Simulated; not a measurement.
# P2Tb2, r2SCAN with spin-orbit coupling: a self-consistent calculation at fixed positions

Program: an electronic-structure code (development build), plane waves with its own PAW datasets. The cell is a known structure type with other elements put in, at an estimated volume. It was generated, and needn't be a real material.

## Input

Lengths are in Å, energies in eV and positions fractional. Keys for the starting density, mixing and convergence are left out.

```yaml
crystal:
  lattice:
    - [2.863812, 2.863812, 5.727624]
    - [-2.863812, 2.863812, 0.0]
    - [2.863812, 2.863812, 0.0]
  atoms:
    - { symbol: P, position: [0.0, 0.0, 0.0] }
    - { symbol: P, position: [0.5, 0.5, 0.0] }
    - { symbol: Tb, position: [0.0, 0.5, 0.5], spin: 6, spin_axis: [0.70711, 0.70711, 0.0] }
    - { symbol: Tb, position: [0.5, 0.0, 0.5], spin: 6, spin_axis: [0.70711, 0.70711, 0.0] }
kpoints:
  mp_grid: { grid: [3, 5, 5], shift: [0.5, 0.0, 0.0] }
magnetization:
  noncollinear: true
  spin_orbit: true
scf:
  occupations: { method: fermi_dirac }
hamiltonian:
  pseudopotentials: { kind: paw_fr }
  xc: r2scan
basis:
  ecutwfc: 500
```

## Result

- Free energy: -21399.8897 eV per cell, -5349.9724 eV per atom (its zero depends on the PAW datasets)
- Energy extrapolated to zero smearing: -21399.8739 eV per cell
- Valence electrons: 48
- k-points at the start of the run: 24
- Spin: spinor wavefunctions
- Total spin moment of the cell: about (8.5, 8.5, 0.0) μB

Electrons near each atom are the smooth valence density's integral over a sphere (radii in Å: P 1.39, Tb 1.40). The spheres may overlap, only waves up to 11 Å⁻¹ are summed, and the values aren't ionic charges. The spin moments are the program's own, under a smooth weight round each atom that overlaps its neighbours', so an atom can show some of a neighbour's spin and they needn't add up to the total.

| Atom | Electrons | Spin moment (x, y, z), μB |
|---|---|---|
| P 1 | 4.65 | -0.03, -0.03, 0.00 |
| P 2 | 4.65 | -0.03, -0.03, 0.00 |
| Tb 3 | 16.67 | 4.07, 4.07, 0.00 |
| Tb 4 | 16.67 | 4.07, 4.07, 0.00 |

Long-wave Fourier components of the smooth valence density, as its integral over the cell times exp(-iG·r), in electrons:

| h k l | d, Å | Re | Im |
|---|---|---|---|
| 2 0 1 | 3.307 | -20.1 | 0.00 |
| 0 0 1 | 3.307 | -20.1 | 0.00 |
| 1 1 0 | 3.307 | -20.1 | 0.00 |
| 1 -1 0 | 3.307 | -20.1 | 0.00 |
| 1 1 1 | 2.864 | 25.4 | 0.00 |
| 1 -1 1 | 2.864 | 25.4 | 0.00 |
| 2 0 0 | 2.864 | 25.4 | 0.00 |
| 3 1 1 | 2.025 | 16.1 | 0.00 |
| 3 -1 1 | 2.025 | 16.1 | 0.00 |
| 0 2 0 | 2.025 | 16.1 | 0.00 |
| 1 1 -1 | 2.025 | 16.1 | 0.00 |
| 1 -1 -1 | 2.025 | 16.1 | 0.00 |
| 2 0 2 | 2.025 | 16.1 | 0.00 |
| 0 2 1 | 1.727 | -12.4 | 0.00 |

This state isn't known to be the ground state. An open f shell has many self-consistent states, and a run often ends in a higher one.
